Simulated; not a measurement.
# Bi2Ba2Ga6, RPBE with spin-orbit coupling: a self-consistent calculation at fixed positions

Program: an electronic-structure code (development build), plane waves with its own PAW datasets. The cell is a known structure type with other elements put in, then strained and with its atoms displaced. It was generated, and needn't be a real material.

## Input

Lengths are in Å, energies in eV and positions fractional. Keys for the starting density, mixing and convergence are left out.

```yaml
crystal:
  lattice:
    - [0.039913, 6.454688, -0.090833]
    - [3.12517, -3.27146, 4.838784]
    - [3.349628, 3.31167, -4.951897]
  atoms:
    - { symbol: Bi, position: [0.002501, 0.987051, 0.984865] }
    - { symbol: Bi, position: [0.482076, 0.483279, 0.470074] }
    - { symbol: Ba, position: [0.258028, 0.754688, 0.26689] }
    - { symbol: Ba, position: [0.75146, 0.229277, 0.750473] }
    - { symbol: Ga, position: [0.218678, 0.239519, 0.294681] }
    - { symbol: Ga, position: [0.26229, 0.757792, 0.688267] }
    - { symbol: Ga, position: [0.776823, 0.77103, 0.705537] }
    - { symbol: Ga, position: [0.694669, 0.218392, 0.305112] }
    - { symbol: Ga, position: [0.265089, 0.325505, 0.845611] }
    - { symbol: Ga, position: [0.751336, 0.695387, 0.182978] }
kpoints:
  mp_grid: { grid: [4, 4, 4], shift: [0.5, 0.5, 0.5] }
magnetization:
  noncollinear: true
  spin_orbit: true
scf:
  occupations: { method: fermi_dirac }
hamiltonian:
  pseudopotentials: { kind: paw_fr }
  xc: rpbe
basis:
  ecutwfc: 420
```

## Result

- Free energy: -59548.6557 eV per cell, -5954.8656 eV per atom (its zero depends on the PAW datasets)
- Energy extrapolated to zero smearing: -59548.5808 eV per cell
- Valence electrons: 128
- k-points at the start of the run: 32
- Spin: spinor wavefunctions, with every site's spin moment under 0.01 μB

Electrons near each atom are the smooth valence density's integral over a sphere (radii in Å: Bi 1.40, Ba 1.40, Ga 1.40). The spheres may overlap, only waves up to 11 Å⁻¹ are summed, and the values aren't ionic charges.

| Atom | Electrons |
|---|---|
| Bi 1 | 13.63 |
| Bi 2 | 13.95 |
| Ba 3 | 7.59 |
| Ba 4 | 7.57 |
| Ga 5 | 12.99 |
| Ga 6 | 12.74 |
| Ga 7 | 12.42 |
| Ga 8 | 12.55 |
| Ga 9 | 12.28 |
| Ga 10 | 12.36 |

Long-wave Fourier components of the smooth valence density, as its integral over the cell times exp(-iG·r), in electrons:

| h k l | d, Å | Re | Im |
|---|---|---|---|
| 0 0 1 | 5.474 | -3.96 | -2.24 |
| 1 -1 1 | 5.439 | 5.26 | -2.27 |
| 1 0 0 | 5.306 | -1.81 | -2.05 |
| 0 1 0 | 5.294 | -2.85 | 0.52 |
| 0 1 -1 | 4.846 | 28.0 | -2.56 |
| 1 0 1 | 4.596 | 27.3 | 5.59 |
| 1 -1 0 | 4.543 | 30.1 | 0.00 |
| 1 -1 2 | 3.412 | 8.51 | 5.93 |
| 1 0 -1 | 3.325 | 9.65 | -3.64 |
| 1 -2 1 | 3.304 | 7.37 | 0.12 |
| 1 1 0 | 3.262 | 7.09 | 8.69 |
| 0 1 1 | 3.236 | -1.41 | 1.04 |
| 2 -1 1 | 3.226 | 5.30 | -6.41 |
| 0 1 -2 | 2.933 | -34.5 | -0.02 |

This state isn't known to be the ground state.
